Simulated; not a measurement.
# Co2I4, PBE: a self-consistent calculation at fixed positions

Program: an electronic-structure code (development build), plane waves with its own PAW datasets. The cell is strained, with displaced atoms. It was generated, and needn't be a real material.

## Input

Lengths are in Å, energies in eV and positions fractional. Keys for the starting density, mixing and convergence are left out.

```yaml
crystal:
  lattice:
    - [5.878798, 3.349691, -0.027276]
    - [-1.973112, 3.373097, -0.002957]
    - [1.932424, 3.343871, 6.569162]
  atoms:
    - { symbol: Co, position: [0.992426, 0.089684, 0.990239] }
    - { symbol: Co, position: [0.514334, 0.575333, 0.945008] }
    - { symbol: I, position: [0.027933, 0.333427, 0.269316] }
    - { symbol: I, position: [0.546523, 0.837316, 0.24422] }
    - { symbol: I, position: [0.501385, 0.165139, 0.724938] }
    - { symbol: I, position: [0.934935, 0.607063, 0.773409] }
kpoints:
  mp_grid: { grid: [3, 5, 3], shift: [0.5, 0.5, 0.0] }
magnetization:
  spin_polarized: false
scf:
  occupations: { method: fermi_dirac }
  lower_state_search: "off"
hamiltonian:
  pseudopotentials: { kind: paw }
  xc: pbe
basis:
  ecutwfc: 420
```

## Result

- Free energy: -40302.3595 eV per cell, -6717.0599 eV per atom (its zero depends on the PAW datasets)
- Energy extrapolated to zero smearing: -40302.1991 eV per cell
- Valence electrons: 102
- k-points at the start of the run: 23
- Spin: not polarised

Electrons near each atom are the smooth valence density's integral over a sphere (radii in Å: Co 1.39, I 1.40). The spheres may overlap, only waves up to 11 Å⁻¹ are summed, and the values aren't ionic charges.

| Atom | Electrons |
|---|---|
| Co 1 | 16.33 |
| Co 2 | 16.39 |
| I 3 | 15.05 |
| I 4 | 15.02 |
| I 5 | 15.09 |
| I 6 | 15.13 |

Long-wave Fourier components of the smooth valence density, as the integral over the cell of the density times exp(-iG·r), in electrons:

| h k l | d, Å | Re | Im |
|---|---|---|---|
| 0 0 1 | 6.584 | 29.2 | 5.96 |
| 1 0 0 | 6.038 | -0.77 | 9.76 |
| 1 0 1 | 5.998 | -1.78 | -2.41 |
| 0 1 0 | 3.748 | -3.63 | -4.11 |
| 0 1 1 | 3.744 | -0.27 | -4.11 |
| 1 0 -1 | 3.696 | 6.27 | 7.92 |
| 1 0 2 | 3.669 | 2.49 | -1.03 |
| 1 -1 0 | 3.401 | 5.62 | 14.5 |
| 2 0 1 | 3.383 | 6.95 | 4.57 |
| 1 1 1 | 3.367 | -3.39 | -9.76 |
| 0 0 2 | 3.292 | -19.1 | 11.7 |
| 1 -1 -1 | 3.025 | -13.0 | 10.3 |
| 2 0 0 | 3.019 | 59.9 | -2.96 |
| 1 -1 1 | 3.018 | 56.2 | 11.8 |

This state isn't known to be the ground state. Spin polarisation was switched off, and a magnetic state may lie much lower.
